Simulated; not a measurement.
# Na4Ge2As4, PBE0: a self-consistent calculation at fixed positions

Program: an electronic-structure code (development build), plane waves with its own PAW datasets. The cell is a known structure type with other elements put in, at an estimated volume. It was generated, and needn't be a real material.

## Input

Lengths are in Å, energies in eV and positions fractional. Keys for the starting density, mixing and convergence are left out.

```yaml
crystal:
  lattice:
    - [0.0, 0.0, 5.752661]
    - [6.462783, -3.392009, 2.87633]
    - [6.462783, 3.392009, -2.87633]
  atoms:
    - { symbol: Na, position: [0.3356, 0.0173, 0.6885] }
    - { symbol: Na, position: [0.6644, 0.9827, 0.3115] }
    - { symbol: Na, position: [0.1644, 0.6885, 0.0173] }
    - { symbol: Na, position: [0.8356, 0.3115, 0.9827] }
    - { symbol: Ge, position: [0.25, 0.5, 0.5] }
    - { symbol: Ge, position: [0.75, 0.5, 0.5] }
    - { symbol: As, position: [0.3458, 0.7452, 0.4368] }
    - { symbol: As, position: [0.6542, 0.2548, 0.5632] }
    - { symbol: As, position: [0.1542, 0.4368, 0.7452] }
    - { symbol: As, position: [0.8458, 0.5632, 0.2548] }
kpoints:
  mp_grid: { grid: [3, 2, 2], shift: [0, 0, 0] }
magnetization:
  spin_polarized: false
scf:
  occupations: { method: gaussian, width: 0.2206 }
hamiltonian:
  pseudopotentials: { kind: paw }
  xc: pbe0
basis:
  ecutwfc: 420
```

## Result

The hybrid ran on the mesh above. Its free energy and density were then corrected to a 4×3×3 mesh, by adding the change that a PBE run showed between the two meshes.

- Free energy: -33964.6125 eV per cell, -3396.4613 eV per atom (its zero depends on the PAW datasets)
- Valence electrons: 124
- k-points at the start of the run: 6
- Spin: not polarised

Electrons near each atom are the smooth valence density's integral over a sphere (radii in Å: Na 1.40, Ge 1.40, As 1.40). The spheres may overlap, only waves up to 11 Å⁻¹ are summed, and the values aren't ionic charges.

| Atom | Electrons |
|---|---|
| Na 1 | 8.15 |
| Na 2 | 8.15 |
| Na 3 | 8.15 |
| Na 4 | 8.15 |
| Ge 5 | 14.26 |
| Ge 6 | 14.26 |
| As 7 | 14.67 |
| As 8 | 14.67 |
| As 9 | 14.67 |
| As 10 | 14.67 |

Long-wave Fourier components of the smooth valence density, as its integral over the cell times exp(-iG·r), in electrons:

| h k l | d, Å | Re | Im |
|---|---|---|---|
| 0 1 1 | 6.463 | 39.1 | 0.00 |
| 0 0 1 | 6.007 | -40.7 | 0.00 |
| 0 1 0 | 6.007 | -40.7 | 0.00 |
| 0 2 1 | 3.637 | -30.8 | 0.00 |
| 0 1 2 | 3.637 | -30.8 | 0.00 |
| 1 1 1 | 3.630 | -10.8 | 0.00 |
| 1 2 0 | 3.630 | 10.8 | 0.00 |
| 1 -1 -1 | 3.630 | 10.8 | 0.00 |
| 1 0 -2 | 3.630 | -10.8 | 0.00 |
| 0 1 -1 | 3.392 | -8.22 | 0.00 |
| 0 2 2 | 3.231 | -30.7 | 0.00 |
| 0 0 2 | 3.003 | 16.7 | 0.00 |
| 0 2 0 | 3.003 | 16.7 | 0.00 |
| 2 1 -1 | 2.876 | 47.1 | 0.00 |

This state isn't known to be the ground state.
